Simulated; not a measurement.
# Zr2Ir4, PBE: a self-consistent calculation at fixed positions

Program: an electronic-structure code (development build), plane waves with its own PAW datasets. The cell is a known structure type with other elements put in, at an estimated volume. It was generated, and needn't be a real material.

## Input

Lengths are in Å, energies in eV and positions fractional. Keys for the starting density, mixing and convergence are left out.

```yaml
crystal:
  lattice:
    - [0.0, 3.599622, 3.599622]
    - [3.599622, 0.0, 3.599622]
    - [3.599622, 3.599622, 0.0]
  atoms:
    - { symbol: Zr, position: [0.0, 0.0, 0.0] }
    - { symbol: Zr, position: [0.25, 0.25, 0.25] }
    - { symbol: Ir, position: [0.625, 0.625, 0.625] }
    - { symbol: Ir, position: [0.125, 0.625, 0.625] }
    - { symbol: Ir, position: [0.625, 0.625, 0.125] }
    - { symbol: Ir, position: [0.625, 0.125, 0.625] }
kpoints:
  mp_grid: { grid: [4, 4, 4], shift: [0.0, 0.0, 0.0] }
magnetization:
  spin_polarized: false
scf:
  occupations: { method: fermi_dirac }
  lower_state_search: "off"
hamiltonian:
  pseudopotentials: { kind: paw }
  xc: pbe
basis:
  ecutwfc: 420
```

## Result

- Free energy: -56112.3811 eV per cell, -9352.0635 eV per atom (its zero depends on the PAW datasets)
- Energy extrapolated to zero smearing: -56112.2909 eV per cell
- Valence electrons: 92
- k-points at the start of the run: 8
- Spin: not polarised

Electrons near each atom are the smooth valence density's integral over a sphere (radii in Å: Zr 1.40, Ir 1.40). The spheres may overlap, only waves up to 11 Å⁻¹ are summed, and the values aren't ionic charges.

| Atom | Electrons |
|---|---|
| Zr 1 | 10.16 |
| Zr 2 | 10.16 |
| Ir 3 | 16.52 |
| Ir 4 | 16.52 |
| Ir 5 | 16.52 |
| Ir 6 | 16.52 |

Long-wave Fourier components of the smooth valence density, as its integral over the cell times exp(-iG·r), in electrons:

| h k l | d, Å | Re | Im |
|---|---|---|---|
| 0 0 1 | 4.157 | -9.93 | 9.93 |
| 0 1 0 | 4.157 | -9.93 | 9.93 |
| 1 0 0 | 4.157 | -9.93 | 9.93 |
| 1 1 1 | 4.157 | -9.93 | -9.93 |
| 0 1 -1 | 2.545 | 9.39 | 0.00 |
| 1 0 -1 | 2.545 | 9.39 | 0.00 |
| 1 1 2 | 2.545 | 9.39 | 0.00 |
| 1 2 1 | 2.545 | 9.39 | 0.00 |
| 1 -1 0 | 2.545 | 9.39 | 0.00 |
| 2 1 1 | 2.545 | 9.39 | 0.00 |
| 0 1 2 | 2.171 | 13.0 | 13.0 |
| 0 2 1 | 2.171 | 13.0 | 13.0 |
| 1 0 2 | 2.171 | 13.0 | 13.0 |
| 1 1 -1 | 2.171 | 13.0 | -13.0 |

This state isn't known to be the ground state.
